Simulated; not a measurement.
# RuAg2O2, PBE with spin-orbit coupling: a self-consistent calculation at fixed positions

Program: an electronic-structure code (development build), plane waves with its own PAW datasets. The cell is a known structure type with other elements put in, then strained and with its atoms displaced. It was generated, and needn't be a real material.

## Input

Lengths are in Å, energies in eV and positions fractional. Keys for the starting density, mixing and convergence are left out.

```yaml
crystal:
  lattice:
    - [2.938431, -0.019486, -0.007531]
    - [-1.486091, 2.606822, 0.019142]
    - [-1.495504, 0.924156, 8.078646]
  atoms:
    - { symbol: Ru, position: [0.013602, 0.993463, 0.0008] }
    - { symbol: Ag, position: [0.220666, 0.788672, 0.638855] }
    - { symbol: Ag, position: [0.768873, 0.196239, 0.358734] }
    - { symbol: O, position: [0.384294, 0.638958, 0.131097] }
    - { symbol: O, position: [0.634014, 0.374322, 0.862128] }
kpoints:
  mp_grid: { grid: [7, 7, 3], shift: [0.5, 0.0, 0.0] }
magnetization:
  noncollinear: true
  spin_orbit: true
scf:
  occupations: { method: fermi_dirac }
hamiltonian:
  pseudopotentials: { kind: paw_fr }
  xc: pbe
basis:
  ecutwfc: 420
```

## Result

- Free energy: -22197.2966 eV per cell, -4439.4593 eV per atom (its zero depends on the PAW datasets)
- Energy extrapolated to zero smearing: -22197.2255 eV per cell
- Valence electrons: 66
- k-points at the start of the run: 74
- Spin: spinor wavefunctions, with every site's spin moment under 0.01 μB

Electrons near each atom are the smooth valence density's integral over a sphere (radii in Å: Ru 1.40, Ag 1.40, O 0.95). The spheres may overlap, only waves up to 11 Å⁻¹ are summed, and the values aren't ionic charges.

| Atom | Electrons |
|---|---|
| Ru 1 | 15.76 |
| Ag 2 | 18.04 |
| Ag 3 | 18.04 |
| O 4 | 5.74 |
| O 5 | 5.71 |

Long-wave Fourier components of the smooth valence density, as its integral over the cell times exp(-iG·r), in electrons:

| h k l | d, Å | Re | Im |
|---|---|---|---|
| 0 0 1 | 8.069 | -0.37 | -0.08 |
| 0 0 2 | 4.035 | 5.09 | -0.25 |
| 0 0 3 | 2.690 | 22.2 | -0.10 |
| 0 1 0 | 2.579 | 9.32 | 0.87 |
| 1 -1 -1 | 2.560 | 7.50 | -0.89 |
| 0 1 1 | 2.545 | -11.3 | -0.84 |
| 1 0 0 | 2.530 | 5.87 | -0.27 |
| 1 -1 0 | 2.510 | -12.1 | -0.72 |
| 1 0 -1 | 2.488 | -10.1 | -1.14 |
| 0 1 -1 | 2.376 | 11.6 | 1.27 |
| 1 -1 -2 | 2.376 | 12.4 | -0.81 |
| 1 0 1 | 2.346 | 13.6 | 0.14 |
| 0 1 2 | 2.300 | 30.6 | 1.33 |
| 1 -1 1 | 2.262 | 29.7 | -1.02 |

A later search on this cell and these settings reached a state 9.2 meV per atom lower, so the state above isn't the ground state.
